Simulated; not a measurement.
# YRu2Si2, LDA with spin-orbit coupling: a self-consistent calculation at fixed positions

Program: an electronic-structure code (development build), plane waves with its own PAW datasets. The cell matches entry 1538179 of the Crystallography Open Database, at 0.999 times its volume per atom.

## Input

Lengths are in Å, energies in eV and positions fractional. Keys for the starting density, mixing and convergence are left out.

```yaml
crystal:
  lattice:
    - [0.0, 4.154245, 0.0]
    - [4.154245, 0.0, 0.0]
    - [2.077123, 2.077123, -4.766881]
  atoms:
    - { symbol: "Y", position: [0.0, 0.0, 0.0] }
    - { symbol: Ru, position: [0.75, 0.25, 0.5] }
    - { symbol: Ru, position: [0.25, 0.75, 0.5] }
    - { symbol: Si, position: [0.375, 0.375, 0.25] }
    - { symbol: Si, position: [0.625, 0.625, 0.75] }
kpoints:
  mp_grid: { grid: [5, 5, 4], shift: [0.5, 0.5, 0.0] }
magnetization:
  noncollinear: true
  spin_orbit: true
scf:
  occupations: { method: gaussian, width: 0.2322 }
hamiltonian:
  pseudopotentials: { kind: paw_fr }
  xc: lda
basis:
  ecutwfc: 420
```

## Result

- Free energy: -16487.7539 eV per cell, -3297.5508 eV per atom (its zero depends on the PAW datasets)
- Energy extrapolated to zero smearing: -16487.7185 eV per cell
- Valence electrons: 51
- k-points at the start of the run: 33
- Spin: spinor wavefunctions, with every site's spin moment under 0.01 μB

Electrons near each atom are the smooth valence density's integral over a sphere (radii in Å: Y 1.40, Ru 1.40, Si 1.40). The spheres may overlap, only waves up to 11 Å⁻¹ are summed, and the values aren't ionic charges.

| Atom | Electrons |
|---|---|
| Y 1 | 8.88 |
| Ru 2 | 15.46 |
| Ru 3 | 15.46 |
| Si 4 | 3.98 |
| Si 5 | 3.98 |

Long-wave Fourier components of the smooth valence density, as its integral over the cell times exp(-iG·r), in electrons:

| h k l | d, Å | Re | Im |
|---|---|---|---|
| 0 0 1 | 4.767 | -18.2 | 0.00 |
| 0 1 0 | 3.808 | 4.06 | 0.00 |
| 1 0 0 | 3.808 | 4.06 | 0.00 |
| 0 1 1 | 3.808 | 4.06 | 0.00 |
| 1 0 1 | 3.808 | 4.06 | 0.00 |
| 1 1 1 | 2.938 | -11.8 | 0.00 |
| 1 -1 0 | 2.938 | -11.8 | 0.00 |
| 0 1 -1 | 2.524 | 5.01 | 0.00 |
| 1 0 -1 | 2.524 | 5.01 | 0.00 |
| 0 1 2 | 2.524 | 5.02 | 0.00 |
| 1 0 2 | 2.524 | 5.02 | 0.00 |
| 1 1 0 | 2.501 | 20.0 | 0.00 |
| 1 -1 1 | 2.501 | 20.0 | 0.00 |
| 1 -1 -1 | 2.501 | 20.0 | 0.00 |

This state isn't known to be the ground state.
